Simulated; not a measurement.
# Cu4Mg2, PBE: a self-consistent calculation at fixed positions

Program: an electronic-structure code (development build), plane waves with its own PAW datasets. The cell is strained, with displaced atoms. It was generated, and needn't be a real material.

## Input

Lengths are in Å, energies in eV and positions fractional. Keys for the starting density, mixing and convergence are left out.

```yaml
crystal:
  lattice:
    - [-0.096702, 3.46375, 3.448117]
    - [3.414382, -0.072807, 3.424221]
    - [3.380957, 3.40643, -0.039383]
  atoms:
    - { symbol: Cu, position: [0.009407, 0.015939, 0.997299] }
    - { symbol: Cu, position: [0.502252, 0.004383, 0.000131] }
    - { symbol: Cu, position: [0.035341, 0.969195, 0.503934] }
    - { symbol: Cu, position: [0.984049, 0.471198, 0.020527] }
    - { symbol: Mg, position: [0.354368, 0.376052, 0.387344] }
    - { symbol: Mg, position: [0.658966, 0.639452, 0.575131] }
kpoints:
  mp_grid: { grid: [5, 5, 5], shift: [0.0, 0.5, 0.0] }
magnetization:
  spin_polarized: false
scf:
  occupations: { method: fermi_dirac }
  lower_state_search: "off"
hamiltonian:
  pseudopotentials: { kind: paw }
  xc: pbe
basis:
  ecutwfc: 420
```

## Result

- Free energy: -30348.7336 eV per cell, -5058.1223 eV per atom (its zero depends on the PAW datasets)
- Energy extrapolated to zero smearing: -30348.6965 eV per cell
- Valence electrons: 96
- k-points at the start of the run: 63
- Spin: not polarised

Electrons near each atom are the smooth valence density's integral over a sphere (radii in Å: Cu 1.40, Mg 1.40). The spheres may overlap, only waves up to 11 Å⁻¹ are summed, and the values aren't ionic charges.

| Atom | Electrons |
|---|---|
| Cu 1 | 18.96 |
| Cu 2 | 18.84 |
| Cu 3 | 18.88 |
| Cu 4 | 18.92 |
| Mg 5 | 9.03 |
| Mg 6 | 9.07 |

Long-wave Fourier components of the smooth valence density, as its integral over the cell times exp(-iG·r), in electrons:

| h k l | d, Å | Re | Im |
|---|---|---|---|
| 1 0 0 | 4.061 | 22.9 | -2.31 |
| 0 1 0 | 4.023 | 21.6 | -1.34 |
| 0 0 1 | 3.972 | 19.1 | -2.99 |
| 1 1 1 | 3.912 | -20.8 | -2.88 |
| 1 0 1 | 3.470 | 0.82 | 2.96 |
| 1 1 0 | 3.455 | -2.79 | -6.26 |
| 0 1 1 | 3.444 | 2.49 | -4.97 |
| 1 -1 0 | 2.492 | 11.8 | -3.81 |
| 1 0 -1 | 2.462 | 11.7 | 2.81 |
| 0 1 -1 | 2.454 | 13.2 | -10.8 |
| 2 1 1 | 2.442 | -12.0 | -2.88 |
| 1 2 1 | 2.417 | -13.7 | 0.49 |
| 1 1 2 | 2.399 | -12.5 | -4.16 |
| 2 0 1 | 2.113 | 34.3 | 4.96 |

This state isn't known to be the ground state.
